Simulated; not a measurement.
# CuS2Na, a composed functional: a self-consistent calculation at fixed positions

Program: an electronic-structure code (development build), plane waves with its own PAW datasets. The cell is a known structure type with other elements put in, at an estimated volume. It was generated, and needn't be a real material.

## Input

Lengths are in Å, energies in eV and positions fractional. Keys for the starting density, mixing and convergence are left out.

```yaml
crystal:
  lattice:
    - [1.675223, 2.90157, 0.0]
    - [-1.675223, 2.90157, 0.0]
    - [0.0, -1.934377, 7.01598]
  atoms:
    - { symbol: Cu, position: [0.0, 0.0, 0.0], spin: 1.0 }
    - { symbol: S, position: [0.61, 0.61, 0.83] }
    - { symbol: Na, position: [0.83, 0.83, 0.49] }
    - { symbol: S, position: [0.4, 0.4, 0.2] }
kpoints:
  mp_grid: { grid: [6, 6, 3], shift: [0, 0, 0] }
magnetization:
  spin_polarized: true
scf:
  occupations: { method: fermi_dirac }
hamiltonian:
  pseudopotentials: { kind: paw }
  xc:
    exchange: pbe
    correlation: pbe
    exx: [{ coeff: 0.256, omega: 0.48 }, { coeff: 0.11 }]
basis:
  ecutwfc: 420
```

## Result

- Free energy: -9916.7963 eV per cell, -2479.1991 eV per atom (its zero depends on the PAW datasets)
- Energy extrapolated to zero smearing: -9916.7808 eV per cell
- Valence electrons: 40
- k-points at the start of the run: 34
- Spin: collinear
- Total spin moment of the cell: about 1.9 μB

Electrons near each atom are the smooth valence density's integral over a sphere (radii in Å: Cu 1.40, S 1.32, Na 1.40). The spheres may overlap, only waves up to 11 Å⁻¹ are summed, and the values aren't ionic charges. The spin moments are the program's own, from other spheres that don't overlap.

| Atom | Electrons | Spin moment, μB |
|---|---|---|
| Cu 1 | 18.94 | 0.62 |
| S 2 | 5.41 | 0.41 |
| Na 3 | 8.29 | 0.02 |
| S 4 | 5.36 | 0.45 |

Long-wave Fourier components of the smooth valence density, as its integral over the cell times exp(-iG·r), in electrons:

| h k l | d, Å | Re | Im |
|---|---|---|---|
| 0 0 1 | 7.016 | 13.8 | -0.93 |
| 0 0 2 | 3.508 | 17.8 | 1.77 |
| 1 1 -1 | 2.874 | 13.5 | -5.89 |
| 0 1 0 | 2.874 | 13.5 | 5.89 |
| 1 0 0 | 2.874 | 13.5 | 5.89 |
| 0 1 -1 | 2.797 | 11.8 | -5.41 |
| 1 0 -1 | 2.797 | 11.8 | -5.41 |
| 1 1 0 | 2.797 | 11.8 | 5.41 |
| 0 1 1 | 2.541 | 7.51 | -5.20 |
| 1 0 1 | 2.541 | 7.51 | -5.20 |
| 1 1 -2 | 2.541 | 7.51 | 5.20 |
| 0 1 -2 | 2.389 | 19.4 | 5.33 |
| 1 0 -2 | 2.389 | 19.4 | 5.33 |
| 1 1 1 | 2.389 | 19.4 | -5.33 |

This state isn't known to be the ground state.
